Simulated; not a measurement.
# Fe2Cl2O2, r2SCAN: a self-consistent calculation at fixed positions

Program: an electronic-structure code (development build), plane waves with its own PAW datasets. The cell matches entry 1010645 of the Crystallography Open Database, at 0.971 times its volume per atom.

## Input

Lengths are in Å, energies in eV and positions fractional. Keys for the starting density, mixing and convergence are left out.

```yaml
crystal:
  lattice:
    - [3.71384104, 0.0, 0.0]
    - [0.0, 7.57623573, 0.0]
    - [0.0, 0.0, 3.26818012]
  atoms:
    - { symbol: Fe, position: [0.0, 0.097, 0.5], spin: 4.0 }
    - { symbol: Fe, position: [0.5, 0.903, 0.0], spin: 4.0 }
    - { symbol: Cl, position: [0.0, 0.305, 0.0] }
    - { symbol: Cl, position: [0.5, 0.695, 0.5] }
    - { symbol: O, position: [0.0, 0.917, 0.0] }
    - { symbol: O, position: [0.5, 0.083, 0.5] }
kpoints:
  mp_grid: { grid: [5, 3, 6], shift: [0.0, 0.0, 0.5] }
magnetization:
  spin_polarized: true
scf:
  occupations: { method: fermi_dirac }
hamiltonian:
  pseudopotentials: { kind: paw }
  xc: r2scan
basis:
  ecutwfc: 500
```

## Result

- Free energy: -12277.9132 eV per cell, -2046.3189 eV per atom (its zero depends on the PAW datasets)
- Energy extrapolated to zero smearing: -12277.8591 eV per cell
- Valence electrons: 58
- k-points at the start of the run: 18
- Spin: collinear
- Total spin moment of the cell: about 9.1 μB

Electrons near each atom are the smooth valence density's integral over a sphere (radii in Å: Fe 1.40, Cl 1.28, O 0.95). The spheres may overlap, only waves up to 11 Å⁻¹ are summed, and the values aren't ionic charges. The spin moments are the program's own, from other spheres that don't overlap.

| Atom | Electrons | Spin moment, μB |
|---|---|---|
| Fe 1 | 16.18 | 3.51 |
| Fe 2 | 16.18 | 3.51 |
| Cl 3 | 6.32 | 0.22 |
| Cl 4 | 6.32 | 0.22 |
| O 5 | 5.80 | 0.36 |
| O 6 | 5.80 | 0.36 |

Long-wave Fourier components of the smooth valence density, as its integral over the cell times exp(-iG·r), in electrons:

| h k l | d, Å | Re | Im |
|---|---|---|---|
| 0 1 0 | 7.576 | 30.0 | 0.00 |
| 0 2 0 | 3.788 | 6.55 | 0.00 |
| 1 1 0 | 3.335 | 0.00 | -16.3 |
| 1 -1 0 | 3.335 | 0.00 | 16.3 |
| 0 1 1 | 3.001 | 0.00 | 10.6 |
| 0 1 -1 | 3.001 | 0.00 | 10.6 |
| 1 2 0 | 2.652 | 0.00 | -8.97 |
| 1 -2 0 | 2.652 | 0.00 | 8.97 |
| 0 3 0 | 2.525 | -0.69 | 0.00 |
| 0 2 1 | 2.474 | 0.00 | 28.5 |
| 0 2 -1 | 2.474 | 0.00 | 28.5 |
| 1 0 1 | 2.454 | -7.13 | 0.00 |
| 1 0 -1 | 2.454 | -7.13 | 0.00 |
| 1 1 1 | 2.334 | -10.7 | 0.00 |

This state isn't known to be the ground state.
